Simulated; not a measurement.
# Mg2O2, a composed functional: a self-consistent calculation at fixed positions

Program: an electronic-structure code (development build), plane waves with its own PAW datasets. The cell is strained, with displaced atoms. It was generated, and needn't be a real material.

## Input

Lengths are in Å, energies in eV and positions fractional. Keys for the starting density, mixing and convergence are left out.

```yaml
crystal:
  lattice:
    - [-2.139719, 0.01238, 2.101774]
    - [2.183201, -0.04454, 2.145256]
    - [-0.05692, 4.31675, -0.03216]
  atoms:
    - { symbol: Mg, position: [0.972735, 0.953855, 0.995238] }
    - { symbol: Mg, position: [0.518647, 0.518352, 0.494458] }
    - { symbol: O, position: [0.005968, 0.980145, 0.524713] }
    - { symbol: O, position: [0.504189, 0.437325, 0.999167] }
kpoints:
  mp_grid: { grid: [6, 6, 4], shift: [0.5, 0.0, 0.5] }
magnetization:
  spin_polarized: false
scf:
  occupations: { method: methfessel_paxton, width: 0.0704 }
  lower_state_search: "off"
hamiltonian:
  pseudopotentials: { kind: paw }
  xc: { exchange: r2scan, correlation: pbesol }
basis:
  ecutwfc: 500
```

## Result

- Free energy: -5003.1948 eV per cell, -1250.7987 eV per atom (its zero depends on the PAW datasets)
- Energy extrapolated to zero smearing: -5003.1948 eV per cell
- Valence electrons: 32
- k-points at the start of the run: 72
- Spin: not polarised

Electrons near each atom are the smooth valence density's integral over a sphere (radii in Å: Mg 1.40, O 0.95). The spheres may overlap, only waves up to 11 Å⁻¹ are summed, and the values aren't ionic charges.

| Atom | Electrons |
|---|---|
| Mg 1 | 9.56 |
| Mg 2 | 9.52 |
| O 3 | 5.82 |
| O 4 | 5.81 |

Long-wave Fourier components of the smooth valence density, as its integral over the cell times exp(-iG·r), in electrons:

| h k l | d, Å | Re | Im |
|---|---|---|---|
| 0 0 1 | 4.315 | 0.07 | 0.84 |
| 0 1 0 | 3.059 | 0.07 | 1.66 |
| 1 0 0 | 2.999 | -0.05 | 2.01 |
| 0 1 -1 | 2.531 | 5.21 | -1.99 |
| 1 0 1 | 2.472 | 5.00 | 1.63 |
| 0 1 1 | 2.462 | 5.05 | 0.10 |
| 1 0 -1 | 2.454 | 4.99 | -0.41 |
| 1 -1 0 | 2.161 | 18.6 | -2.68 |
| 0 0 2 | 2.158 | 18.7 | -0.23 |
| 1 1 0 | 2.123 | 17.6 | 2.78 |
| 1 -1 1 | 1.952 | -0.13 | -0.96 |
| 1 1 -1 | 1.916 | -0.41 | 4.15 |
| 1 -1 -1 | 1.912 | -0.32 | -1.78 |
| 1 1 1 | 1.894 | -0.74 | 4.93 |

This state isn't known to be the ground state.
